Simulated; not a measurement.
# Ag2Hg2As2S6, r2SCAN: a self-consistent calculation at fixed positions

Program: an electronic-structure code (development build), plane waves with its own PAW datasets. The cell is strained, with displaced atoms. It was generated, and needn't be a real material.

## Input

Lengths are in Å, energies in eV and positions fractional. Keys for the starting density, mixing and convergence are left out.

```yaml
crystal:
  lattice:
    - [-7.553951, 0.006376, -0.013764]
    - [-1.369607, -5.716124, 2.992626]
    - [-1.378914, 5.717405, 2.99066]
  atoms:
    - { symbol: Ag, position: [0.746221, 0.986542, 0.036509] }
    - { symbol: Ag, position: [0.234862, 0.025294, 0.986038] }
    - { symbol: Hg, position: [0.209426, 0.705266, 0.351499] }
    - { symbol: Hg, position: [0.707842, 0.345248, 0.697628] }
    - { symbol: As, position: [0.71428, 0.646025, 0.369722] }
    - { symbol: As, position: [0.202127, 0.375123, 0.694451] }
    - { symbol: S, position: [0.5874, 0.424271, 0.423797] }
    - { symbol: S, position: [0.080976, 0.427993, 0.410268] }
    - { symbol: S, position: [0.008294, 0.205907, 0.769866] }
    - { symbol: S, position: [0.509582, 0.757794, 0.192771] }
    - { symbol: S, position: [0.559779, 0.033565, 0.76461] }
    - { symbol: S, position: [0.059602, 0.784769, 0.024991] }
kpoints:
  mp_grid: { grid: [3, 4, 4], shift: [0.5, 0.0, 0.5] }
magnetization:
  spin_polarized: false
scf:
  occupations: { method: fermi_dirac }
  lower_state_search: "off"
hamiltonian:
  pseudopotentials: { kind: paw }
  xc: r2scan
basis:
  ecutwfc: 500
```

## Result

- Free energy: -58029.0688 eV per cell, -4835.7557 eV per atom (its zero depends on the PAW datasets)
- Energy extrapolated to zero smearing: -58029.0687 eV per cell
- Valence electrons: 144
- k-points at the start of the run: 24
- Spin: not polarised

Electrons near each atom are the smooth valence density's integral over a sphere (radii in Å: Ag 1.40, Hg 1.40, As 1.40, S 1.32). The spheres may overlap, only waves up to 11 Å⁻¹ are summed, and the values aren't ionic charges.

| Atom | Electrons |
|---|---|
| Ag 1 | 18.06 |
| Ag 2 | 18.11 |
| Hg 3 | 18.61 |
| Hg 4 | 18.59 |
| As 5 | 14.32 |
| As 6 | 14.20 |
| S 7 | 5.65 |
| S 8 | 5.38 |
| S 9 | 5.46 |
| S 10 | 5.33 |
| S 11 | 5.32 |
| S 12 | 5.48 |

Long-wave Fourier components of the smooth valence density, as the integral over the cell of the density times exp(-iG·r), in electrons:

| h k l | d, Å | Re | Im |
|---|---|---|---|
| 1 0 0 | 6.870 | 2.17 | 0.51 |
| 0 1 -1 | 5.717 | 4.19 | -0.37 |
| 0 1 0 | 5.306 | 0.34 | 1.80 |
| 0 0 1 | 5.304 | 2.94 | 2.34 |
| 1 0 1 | 5.236 | -0.66 | -0.03 |
| 1 1 0 | 5.231 | 7.26 | -3.55 |
| 1 -1 1 | 4.398 | 9.01 | -0.24 |
| 1 1 -1 | 4.391 | -7.32 | 5.55 |
| 1 -1 0 | 3.607 | -6.78 | -1.29 |
| 1 0 -1 | 3.604 | 5.70 | -2.63 |
| 2 0 1 | 3.540 | -2.25 | 10.4 |
| 2 1 0 | 3.537 | -4.91 | 10.4 |
| 2 0 0 | 3.435 | -55.7 | -38.1 |
| 1 1 1 | 3.291 | -1.96 | -0.31 |

This state isn't known to be the ground state.
